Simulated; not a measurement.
# FCl, a composed functional: a self-consistent calculation at fixed positions

Program: an electronic-structure code (development build), plane waves with its own PAW datasets. The system is an isolated atom, molecule or cluster in a periodic box.

## Input

Lengths are in Å, energies in eV and positions fractional. Keys for the starting density, mixing and convergence are left out.

```yaml
crystal:
  lattice:
    - [11.609509, 0.0, 0.0]
    - [0.0, 10.82695, 0.0]
    - [0.0, 0.0, 11.656739]
  atoms:
    - { symbol: F, position: [0.45916206, 0.535110528, 0.446196904], spin: 2.0 }
    - { symbol: Cl, position: [0.54083794, 0.464889472, 0.553803096] }
kpoints:
  mp_grid: { grid: [1, 1, 1], shift: [0.0, 0.0, 0.0] }
magnetization:
  spin_polarized: true
scf:
  occupations: { method: fermi_dirac }
hamiltonian:
  pseudopotentials: { kind: paw }
  xc: { exchange: r2scan, correlation: pbesol }
basis:
  ecutwfc: 500
```

## Result

- Free energy: -1895.1484 eV per cell, -947.5742 eV per atom (its zero depends on the PAW datasets)
- Energy extrapolated to zero smearing: -1895.1484 eV per cell
- Valence electrons: 14
- k-points at the start of the run: 1
- Spin: collinear, with every site's spin moment under 0.01 μB

Electrons near each atom are the smooth valence density's integral over a sphere (radii in Å: F 0.96, Cl 1.28). The spheres may overlap, only waves up to 11 Å⁻¹ are summed, and the values aren't ionic charges.

| Atom | Electrons |
|---|---|
| F 1 | 6.61 |
| Cl 2 | 6.16 |

Long-wave Fourier components of the smooth valence density, as its integral over the cell times exp(-iG·r), in electrons:

| h k l | d, Å | Re | Im |
|---|---|---|---|
| 0 0 1 | 11.657 | -12.8 | -0.14 |
| 1 0 0 | 11.610 | -13.1 | -0.11 |
| 0 1 0 | 10.827 | -13.1 | 0.10 |
| 1 0 1 | 8.226 | 10.9 | 0.32 |
| 1 0 -1 | 8.226 | 13.0 | -0.05 |
| 0 1 1 | 7.933 | 12.9 | 0.08 |
| 0 1 -1 | 7.933 | 11.1 | -0.32 |
| 1 1 0 | 7.918 | 13.0 | 0.02 |
| 1 -1 0 | 7.918 | 11.6 | 0.29 |
| 1 1 1 | 6.550 | -11.7 | -0.30 |
| 1 1 -1 | 6.550 | -12.0 | 0.25 |
| 1 -1 1 | 6.550 | -8.69 | -0.51 |
| 1 -1 -1 | 6.550 | -12.4 | -0.12 |
| 0 0 2 | 5.828 | 9.59 | 0.56 |

This state isn't known to be the ground state.
